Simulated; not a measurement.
# DyPd3Bi, a composed functional: a self-consistent calculation at fixed positions

Program: an electronic-structure code (development build), plane waves with its own PAW datasets. The cell is a known structure type with other elements put in, at an estimated volume. It was generated, and needn't be a real material.

## Input

Lengths are in Å, energies in eV and positions fractional. Keys for the starting density, mixing and convergence are left out.

```yaml
crystal:
  lattice:
    - [4.58257, 0.0, 0.0]
    - [0.0, 4.58257, 0.0]
    - [0.0, 0.0, 4.58257]
  atoms:
    - { symbol: Dy, position: [0.0, 0.0, 0.0] }
    - { symbol: Pd, position: [0.0, 0.5, 0.5] }
    - { symbol: Pd, position: [0.5, 0.0, 0.5] }
    - { symbol: Pd, position: [0.5, 0.5, 0.0] }
    - { symbol: Bi, position: [0.5, 0.5, 0.5] }
kpoints:
  mp_grid: { grid: [4, 4, 4], shift: [0.0, 0.0, 0.0] }
magnetization:
  spin_polarized: false
scf:
  occupations: { method: fermi_dirac, width: 0.0125 }
  lower_state_search: "off"
hamiltonian:
  pseudopotentials: { kind: paw }
  xc: { exchange: { slater: 0.88, pbe: 0.12 }, correlation: pbesol }
basis:
  ecutwfc: 420
```

## Result

- Free energy: -42878.5788 eV per cell, -8575.7158 eV per atom (its zero depends on the PAW datasets)
- Energy extrapolated to zero smearing: -42878.5419 eV per cell
- Valence electrons: 89
- k-points at the start of the run: 10
- Spin: not polarised

Electrons near each atom are the smooth valence density's integral over a sphere (radii in Å: Dy 1.40, Pd 1.40, Bi 1.40). The spheres may overlap, only waves up to 11 Å⁻¹ are summed, and the values aren't ionic charges.

| Atom | Electrons |
|---|---|
| Dy 1 | 17.73 |
| Pd 2 | 17.80 |
| Pd 3 | 17.80 |
| Pd 4 | 17.80 |
| Bi 5 | 14.29 |

Long-wave Fourier components of the smooth valence density, as its integral over the cell times exp(-iG·r), in electrons:

| h k l | d, Å | Re | Im |
|---|---|---|---|
| 0 0 1 | 4.583 | -9.95 | 0.00 |
| 0 1 0 | 4.583 | -9.95 | 0.00 |
| 1 0 0 | 4.583 | -9.95 | 0.00 |
| 0 1 1 | 3.240 | 9.42 | 0.00 |
| 0 1 -1 | 3.240 | 9.42 | 0.00 |
| 1 0 1 | 3.240 | 9.42 | 0.00 |
| 1 0 -1 | 3.240 | 9.42 | 0.00 |
| 1 1 0 | 3.240 | 9.42 | 0.00 |
| 1 -1 0 | 3.240 | 9.42 | 0.00 |
| 1 1 1 | 2.646 | 35.9 | 0.00 |
| 1 1 -1 | 2.646 | 35.9 | 0.00 |
| 1 -1 1 | 2.646 | 35.9 | 0.00 |
| 1 -1 -1 | 2.646 | 35.9 | 0.00 |
| 0 0 2 | 2.291 | 42.3 | 0.00 |

This state isn't known to be the ground state.
